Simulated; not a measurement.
# Au2Pb4, RPBE: a self-consistent calculation at fixed positions

Program: an electronic-structure code (development build), plane waves with its own PAW datasets. The cell matches entry 9009123 of the Crystallography Open Database, at 0.997 times its volume per atom.

## Input

Lengths are in Å, energies in eV and positions fractional. Keys for the starting density, mixing and convergence are left out.

```yaml
crystal:
  lattice:
    - [0.0, 0.0, 5.637462]
    - [3.650766, -3.650766, 2.818731]
    - [3.650766, 3.650766, -2.818731]
  atoms:
    - { symbol: Au, position: [0.25, 0.0, 0.0] }
    - { symbol: Au, position: [0.75, 0.0, 0.0] }
    - { symbol: Pb, position: [0.667, 0.5, 0.834] }
    - { symbol: Pb, position: [0.167, 0.166, 0.5] }
    - { symbol: Pb, position: [0.333, 0.5, 0.166] }
    - { symbol: Pb, position: [0.833, 0.834, 0.5] }
kpoints:
  mp_grid: { grid: [4, 4, 4], shift: [0.0, 0.5, 0.5] }
magnetization:
  spin_polarized: false
scf:
  occupations: { method: fermi_dirac }
  lower_state_search: "off"
hamiltonian:
  pseudopotentials: { kind: paw }
  xc: rpbe
basis:
  ecutwfc: 420
```

## Result

- Free energy: -74013.6027 eV per cell, -12335.6004 eV per atom (its zero depends on the PAW datasets)
- Energy extrapolated to zero smearing: -74013.5414 eV per cell
- Valence electrons: 94
- k-points at the start of the run: 11
- Spin: not polarised

Electrons near each atom are the smooth valence density's integral over a sphere (radii in Å: Au 1.40, Pb 1.40). The spheres may overlap, only waves up to 11 Å⁻¹ are summed, and the values aren't ionic charges.

| Atom | Electrons |
|---|---|
| Au 1 | 17.89 |
| Au 2 | 17.89 |
| Pb 3 | 12.00 |
| Pb 4 | 12.00 |
| Pb 5 | 12.00 |
| Pb 6 | 12.00 |

Long-wave Fourier components of the smooth valence density, as its integral over the cell times exp(-iG·r), in electrons:

| h k l | d, Å | Re | Im |
|---|---|---|---|
| 0 0 1 | 5.163 | 21.0 | 0.00 |
| 0 1 0 | 5.163 | 21.0 | 0.00 |
| 0 1 -1 | 3.651 | 9.25 | 0.00 |
| 0 1 1 | 3.651 | 9.25 | 0.00 |
| 1 1 1 | 2.826 | 21.0 | 0.00 |
| 1 0 1 | 2.826 | -21.0 | 0.00 |
| 1 0 -2 | 2.826 | 21.0 | 0.00 |
| 1 1 -2 | 2.826 | -21.0 | 0.00 |
| 1 2 0 | 2.826 | -21.0 | 0.00 |
| 1 2 -1 | 2.826 | 21.0 | 0.00 |
| 1 -1 0 | 2.826 | 21.0 | 0.00 |
| 1 -1 -1 | 2.826 | -21.0 | 0.00 |
| 2 1 -1 | 2.819 | 5.75 | 0.00 |
| 0 0 2 | 2.582 | 26.5 | 0.00 |

This state isn't known to be the ground state.
